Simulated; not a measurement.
# O6B2Ba6C2, a composed functional: a self-consistent calculation at fixed positions

Program: an electronic-structure code (development build), plane waves with its own PAW datasets. The cell is a known structure type with other elements put in, at an estimated volume. It was generated, and needn't be a real material.

## Input

Lengths are in Å, energies in eV and positions fractional. Keys for the starting density, mixing and convergence are left out.

```yaml
crystal:
  lattice:
    - [2.660389, 4.607927, 0.0]
    - [-2.660389, 4.607927, 0.0]
    - [0.0, 0.0, 13.061145]
  atoms:
    - { symbol: O, position: [0.5198, 0.5198, 0.25] }
    - { symbol: O, position: [0.4802, 0.0396, 0.75] }
    - { symbol: O, position: [0.9604, 0.5198, 0.25] }
    - { symbol: O, position: [0.4802, 0.4802, 0.75] }
    - { symbol: O, position: [0.5198, 0.9604, 0.25] }
    - { symbol: O, position: [0.0396, 0.4802, 0.75] }
    - { symbol: B, position: [0.3333, 0.3334, 0.75] }
    - { symbol: B, position: [0.6666, 0.6667, 0.25] }
    - { symbol: Ba, position: [0.3333, 0.3334, 0.09766] }
    - { symbol: Ba, position: [0.6666, 0.6667, 0.59766] }
    - { symbol: Ba, position: [0.3333, 0.3334, 0.40234] }
    - { symbol: Ba, position: [0.6667, 0.6667, 0.90234] }
    - { symbol: Ba, position: [0.0, 0.0, 0.25] }
    - { symbol: Ba, position: [0.0, 0.0, 0.75] }
    - { symbol: C, position: [0.0, 0.0, 0.0] }
    - { symbol: C, position: [0.0, 0.0, 0.5] }
kpoints:
  mp_grid: { grid: [4, 4, 2], shift: [0.0, 0.0, 0.5] }
magnetization:
  spin_polarized: false
scf:
  occupations: { method: fermi_dirac }
  lower_state_search: "off"
hamiltonian:
  pseudopotentials: { kind: paw }
  xc:
    exchange: { pbe: { weight: 1.0, kappa: 0.501, mu: 0.1382 } }
    correlation: lda
basis:
  ecutwfc: 420
```

## Result

- Free energy: -39793.3989 eV per cell, -2487.0874 eV per atom (its zero depends on the PAW datasets)
- Energy extrapolated to zero smearing: -39793.2457 eV per cell
- Valence electrons: 110
- k-points at the start of the run: 16
- Spin: not polarised

Electrons near each atom are the smooth valence density's integral over a sphere (radii in Å: O 0.95, B 1.15, Ba 1.40, C 1.06). The spheres may overlap, only waves up to 11 Å⁻¹ are summed, and the values aren't ionic charges.

| Atom | Electrons |
|---|---|
| O 1 | 5.93 |
| O 2 | 5.93 |
| O 3 | 5.93 |
| O 4 | 5.93 |
| O 5 | 5.93 |
| O 6 | 5.93 |
| B 7 | 5.70 |
| B 8 | 5.70 |
| Ba 9 | 7.40 |
| Ba 10 | 7.40 |
| Ba 11 | 7.40 |
| Ba 12 | 7.40 |
| Ba 13 | 7.48 |
| Ba 14 | 7.48 |
| C 15 | 3.24 |
| C 16 | 3.24 |

Long-wave Fourier components of the smooth valence density, as its integral over the cell times exp(-iG·r), in electrons:

| h k l | d, Å | Re | Im |
|---|---|---|---|
| 0 0 2 | 6.531 | -36.8 | 0.00 |
| 0 1 0 | 4.608 | -5.86 | 0.00 |
| 1 0 0 | 4.608 | -5.85 | 0.00 |
| 1 1 0 | 4.608 | -5.85 | 0.00 |
| 0 1 1 | 4.345 | -2.96 | 0.00 |
| 0 1 -1 | 4.345 | 2.96 | 0.00 |
| 1 0 1 | 4.345 | -2.96 | 0.00 |
| 1 0 -1 | 4.345 | 2.97 | 0.00 |
| 1 1 1 | 4.345 | 2.96 | 0.00 |
| 1 1 -1 | 4.345 | -2.97 | 0.00 |
| 0 1 2 | 3.765 | 5.08 | 0.00 |
| 0 1 -2 | 3.765 | 5.08 | 0.00 |
| 1 0 2 | 3.765 | 5.08 | 0.00 |
| 1 0 -2 | 3.765 | 5.08 | 0.00 |

This state isn't known to be the ground state.
